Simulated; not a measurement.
# ClBi2EuN4, PBE: a self-consistent calculation at fixed positions

Program: an electronic-structure code (development build), plane waves with its own PAW datasets. The cell is a known structure type with other elements put in, at an estimated volume. It was generated, and needn't be a real material.

## Input

Lengths are in Å, energies in eV and positions fractional. Keys for the starting density, mixing and convergence are left out.

```yaml
crystal:
  lattice:
    - [3.921894, 0.0, 0.0]
    - [0.0, 3.921894, 0.0]
    - [0.0, 0.0, 9.22769]
  atoms:
    - { symbol: Cl, position: [0.0, 0.0, 0.5] }
    - { symbol: Bi, position: [0.5, 0.5, 0.7257] }
    - { symbol: Bi, position: [0.5, 0.5, 0.2743] }
    - { symbol: Eu, position: [0.0, 0.0, 0.0] }
    - { symbol: "N", position: [0.5, 0.0, 0.847] }
    - { symbol: "N", position: [0.0, 0.5, 0.847] }
    - { symbol: "N", position: [0.5, 0.0, 0.153] }
    - { symbol: "N", position: [0.0, 0.5, 0.153] }
kpoints:
  mp_grid: { grid: [5, 5, 2], shift: [0.0, 0.0, 0.5] }
magnetization:
  spin_polarized: false
scf:
  occupations: { method: fermi_dirac }
  lower_state_search: "off"
hamiltonian:
  pseudopotentials: { kind: paw }
  xc: pbe
basis:
  ecutwfc: 420
```

## Result

- Free energy: -36167.1723 eV per cell, -4520.8965 eV per atom (its zero depends on the PAW datasets)
- Energy extrapolated to zero smearing: -36166.8804 eV per cell
- Valence electrons: 74
- k-points at the start of the run: 6
- Spin: not polarised

Electrons near each atom are the smooth valence density's integral over a sphere (radii in Å: Cl 1.28, Bi 1.40, Eu 1.40, N 1.02). The spheres may overlap, only waves up to 11 Å⁻¹ are summed, and the values aren't ionic charges.

| Atom | Electrons |
|---|---|
| Cl 1 | 6.16 |
| Bi 2 | 12.81 |
| Bi 3 | 12.81 |
| Eu 4 | 14.90 |
| N 5 | 4.70 |
| N 6 | 4.70 |
| N 7 | 4.70 |
| N 8 | 4.70 |

Long-wave Fourier components of the smooth valence density, as its integral over the cell times exp(-iG·r), in electrons:

| h k l | d, Å | Re | Im |
|---|---|---|---|
| 0 0 1 | 9.228 | 16.0 | 0.00 |
| 0 0 2 | 4.614 | -8.61 | 0.00 |
| 0 1 0 | 3.922 | -3.17 | 0.00 |
| 1 0 0 | 3.922 | -3.17 | 0.00 |
| 0 1 1 | 3.609 | 9.58 | 0.00 |
| 0 1 -1 | 3.609 | 9.58 | 0.00 |
| 1 0 1 | 3.609 | 9.58 | 0.00 |
| 1 0 -1 | 3.609 | 9.58 | 0.00 |
| 0 0 3 | 3.076 | -0.17 | 0.00 |
| 0 1 2 | 2.988 | 27.9 | 0.00 |
| 0 1 -2 | 2.988 | 27.9 | 0.00 |
| 1 0 2 | 2.988 | 27.9 | 0.00 |
| 1 0 -2 | 2.988 | 27.9 | 0.00 |
| 1 1 0 | 2.773 | 13.6 | 0.00 |

This state isn't known to be the ground state.
